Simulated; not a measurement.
# Ag8Se4, PBE: a self-consistent calculation at fixed positions

Program: an electronic-structure code (development build), plane waves with its own PAW datasets. The cell is a crystal's, with a point defect. It was generated, and needn't be a real material.

## Input

Lengths are in Å, energies in eV and positions fractional. Keys for the starting density, mixing and convergence are left out.

```yaml
crystal:
  lattice:
    - [6.970402, 0.020893, 0.021727]
    - [0.023263, 7.902555, 0.038294]
    - [0.013345, 0.021123, 4.253578]
  atoms:
    - { symbol: Ag, position: [0.397615, 0.005343, 0.960834] }
    - { symbol: Ag, position: [0.63414, 0.008034, 0.507139] }
    - { symbol: Ag, position: [0.373793, 0.492089, 0.05056] }
    - { symbol: Ag, position: [0.615256, 0.496685, 0.510213] }
    - { symbol: Se, position: [0.115833, 0.213029, 0.003545] }
    - { symbol: Ag, position: [0.881776, 0.772436, 0.514569] }
    - { symbol: Ag, position: [0.123771, 0.788912, 0.990755] }
    - { symbol: Ag, position: [0.902498, 0.210422, 0.469603] }
    - { symbol: Ag, position: [0.286196, 0.259323, 0.534176] }
    - { symbol: Se, position: [0.683967, 0.722188, 0.029061] }
    - { symbol: Se, position: [0.298783, 0.728969, 0.460568] }
    - { symbol: Se, position: [0.687882, 0.252651, 0.022331] }
kpoints:
  mp_grid: { grid: [3, 3, 4], shift: [0.0, 0.0, 0.5] }
magnetization:
  spin_polarized: false
scf:
  occupations: { method: fermi_dirac }
  lower_state_search: "off"
hamiltonian:
  pseudopotentials: { kind: paw }
  xc: pbe
basis:
  ecutwfc: 420
```

## Result

- Free energy: -82597.5533 eV per cell, -6883.1294 eV per atom (its zero depends on the PAW datasets)
- Energy extrapolated to zero smearing: -82597.5079 eV per cell
- Valence electrons: 216
- k-points at the start of the run: 18
- Spin: not polarised

Electrons near each atom are the smooth valence density's integral over a sphere (radii in Å: Ag 1.40, Se 1.40). The spheres may overlap, only waves up to 11 Å⁻¹ are summed, and the values aren't ionic charges.

| Atom | Electrons |
|---|---|
| Ag 1 | 18.20 |
| Ag 2 | 18.21 |
| Ag 3 | 18.12 |
| Ag 4 | 18.07 |
| Se 5 | 15.29 |
| Ag 6 | 18.23 |
| Ag 7 | 18.27 |
| Ag 8 | 18.30 |
| Ag 9 | 18.24 |
| Se 10 | 15.04 |
| Se 11 | 15.11 |
| Se 12 | 15.02 |

Long-wave Fourier components of the smooth valence density, as the integral over the cell of the density times exp(-iG·r), in electrons:

| h k l | d, Å | Re | Im |
|---|---|---|---|
| 0 1 0 | 7.902 | 8.75 | -2.77 |
| 1 0 0 | 6.970 | -20.3 | -2.45 |
| 1 1 0 | 5.243 | 9.54 | 3.81 |
| 1 -1 0 | 5.212 | 14.0 | 1.06 |
| 0 0 1 | 4.253 | -5.01 | -4.37 |
| 0 2 0 | 3.951 | -43.7 | -7.45 |
| 0 1 1 | 3.761 | 2.63 | 11.5 |
| 0 1 -1 | 3.730 | -0.26 | -4.65 |
| 1 0 1 | 3.641 | -3.17 | -26.7 |
| 1 0 -1 | 3.621 | -8.37 | -26.8 |
| 2 0 0 | 3.485 | -27.4 | -3.35 |
| 1 2 0 | 3.446 | -55.5 | 4.58 |
| 1 -2 0 | 3.429 | -65.9 | 3.72 |
| 1 1 1 | 3.321 | 2.25 | -21.7 |

This state isn't known to be the ground state.
